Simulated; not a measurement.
# Hg2Ce2Cs2Se6, r2SCAN: a self-consistent calculation at fixed positions

Program: an electronic-structure code (development build), plane waves with its own PAW datasets. The cell matches entry 4313797 of the Crystallography Open Database, at 0.974 times its volume per atom.

## Input

Lengths are in Å, energies in eV and positions fractional. Keys for the starting density, mixing and convergence are left out.

```yaml
crystal:
  lattice:
    - [4.333219, 0.0, 0.0]
    - [2.166609, -7.813155, 0.0]
    - [0.0, 0.0, -11.216474]
  atoms:
    - { symbol: Hg, position: [0.45588, 0.08824, 0.75] }
    - { symbol: Hg, position: [0.54412, 0.91176, 0.25] }
    - { symbol: Ce, position: [0.0, 0.0, 0.0] }
    - { symbol: Ce, position: [0.0, 0.0, 0.5] }
    - { symbol: Cs, position: [0.74296, 0.51408, 0.75] }
    - { symbol: Cs, position: [0.25704, 0.48592, 0.25] }
    - { symbol: Se, position: [0.37457, 0.25086, 0.94952] }
    - { symbol: Se, position: [0.62543, 0.74914, 0.44952] }
    - { symbol: Se, position: [0.62543, 0.74914, 0.05048] }
    - { symbol: Se, position: [0.37457, 0.25086, 0.55048] }
    - { symbol: Se, position: [0.06201, 0.87598, 0.75] }
    - { symbol: Se, position: [0.93799, 0.12402, 0.25] }
kpoints:
  mp_grid: { grid: [4, 3, 2], shift: [0.5, 0.0, 0.0] }
magnetization:
  spin_polarized: false
scf:
  occupations: { method: fermi_dirac }
  lower_state_search: standard
hamiltonian:
  pseudopotentials: { kind: paw }
  xc: r2scan
basis:
  ecutwfc: 500
```

## Result

- Free energy: -85092.3326 eV per cell, -7091.0277 eV per atom (its zero depends on the PAW datasets)
- Energy extrapolated to zero smearing: -85092.0635 eV per cell
- Valence electrons: 178
- k-points at the start of the run: 12
- Spin: not polarised

Electrons near each atom are the smooth valence density's integral over a sphere (radii in Å: Hg 1.40, Ce 1.40, Cs 1.40, Se 1.40). The spheres may overlap, only waves up to 11 Å⁻¹ are summed, and the values aren't ionic charges.

| Atom | Electrons |
|---|---|
| Hg 1 | 18.70 |
| Hg 2 | 18.70 |
| Ce 3 | 9.26 |
| Ce 4 | 9.26 |
| Cs 5 | 6.71 |
| Cs 6 | 6.71 |
| Se 7 | 15.11 |
| Se 8 | 15.11 |
| Se 9 | 15.11 |
| Se 10 | 15.11 |
| Se 11 | 15.12 |
| Se 12 | 15.12 |

Long-wave Fourier components of the smooth valence density, as its integral over the cell times exp(-iG·r), in electrons:

| h k l | d, Å | Re | Im |
|---|---|---|---|
| 0 1 0 | 7.813 | 57.9 | 0.00 |
| 0 1 1 | 6.411 | 15.3 | 0.00 |
| 0 1 -1 | 6.411 | -15.3 | 0.00 |
| 0 0 2 | 5.608 | -11.9 | 0.00 |
| 0 1 2 | 4.556 | -20.9 | 0.00 |
| 0 1 -2 | 4.556 | -20.9 | 0.00 |
| 1 0 0 | 4.176 | -28.8 | 0.00 |
| 1 1 0 | 4.176 | -28.8 | 0.00 |
| 1 0 1 | 3.913 | 19.9 | 0.00 |
| 1 0 -1 | 3.913 | -19.9 | 0.00 |
| 1 1 1 | 3.913 | -19.9 | 0.00 |
| 1 1 -1 | 3.913 | 19.9 | 0.00 |
| 0 2 0 | 3.907 | -15.1 | 0.00 |
| 0 2 1 | 3.689 | 2.44 | 0.00 |

This state isn't known to be the ground state.
